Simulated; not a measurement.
# CoO4, HSE06: a self-consistent calculation at fixed positions

Program: an electronic-structure code (development build), plane waves with its own PAW datasets. The system is an isolated atom, molecule or cluster in a periodic box.

## Input

Lengths are in Å, energies in eV and positions fractional. Keys for the starting density, mixing and convergence are left out.

```yaml
crystal:
  lattice:
    - [10.620161, 0.0, 0.0]
    - [0.0, 10.620161, 0.0]
    - [0.0, 0.0, 10.620161]
  atoms:
    - { symbol: Co, position: [0.5, 0.5, 0.5], spin: 3 }
    - { symbol: O, position: [0.594966546, 0.594966546, 0.594966546] }
    - { symbol: O, position: [0.594966546, 0.405033454, 0.405033454] }
    - { symbol: O, position: [0.405033454, 0.594966546, 0.405033454] }
    - { symbol: O, position: [0.405033454, 0.405033454, 0.594966546] }
kpoints:
  mp_grid: { grid: [1, 1, 1], shift: [0, 0, 0] }
magnetization:
  spin_polarized: true
scf:
  occupations: { method: methfessel_paxton, width: 0.0303 }
hamiltonian:
  pseudopotentials: { kind: paw }
  xc: hse06
total_charge: 1
basis:
  ecutwfc: 420
```

## Result

- Free energy: -7369.9858 eV per cell, -1473.9972 eV per atom (its zero depends on the PAW datasets)
- Energy extrapolated to zero smearing: -7369.9858 eV per cell
- Valence electrons: 40
- k-points at the start of the run: 1
- Spin: collinear
- Total spin moment of the cell: about 2.0 μB

Electrons near each atom are the smooth valence density's integral over a sphere (radii in Å: Co 1.39, O 0.95). The spheres may overlap, only waves up to 11 Å⁻¹ are summed, and the values aren't ionic charges. The spin moments are the program's own, from other spheres that don't overlap.

| Atom | Electrons | Spin moment, μB |
|---|---|---|
| Co 1 | 18.33 | 1.33 |
| O 2 | 5.25 | -1.00 |
| O 3 | 5.22 | 1.26 |
| O 4 | 5.22 | 1.26 |
| O 5 | 5.25 | -1.00 |

Long-wave Fourier components of the smooth valence density, as its integral over the cell times exp(-iG·r), in electrons:

| h k l | d, Å | Re | Im |
|---|---|---|---|
| 0 0 1 | 10.620 | -35.0 | 0.02 |
| 0 1 0 | 10.620 | -35.0 | 0.00 |
| 1 0 0 | 10.620 | -35.0 | 0.00 |
| 0 1 1 | 7.510 | 30.8 | -0.04 |
| 0 1 -1 | 7.510 | 30.8 | 0.04 |
| 1 0 1 | 7.510 | 30.8 | -0.04 |
| 1 0 -1 | 7.510 | 30.8 | 0.04 |
| 1 1 0 | 7.510 | 30.8 | 0.00 |
| 1 -1 0 | 7.510 | 30.9 | 0.00 |
| 1 1 1 | 6.132 | -27.4 | -3.80 |
| 1 1 -1 | 6.132 | -27.4 | 3.80 |
| 1 -1 1 | 6.132 | -27.5 | 3.91 |
| 1 -1 -1 | 6.132 | -27.5 | -3.91 |
| 0 0 2 | 5.310 | 22.6 | 0.05 |

This state isn't known to be the ground state.
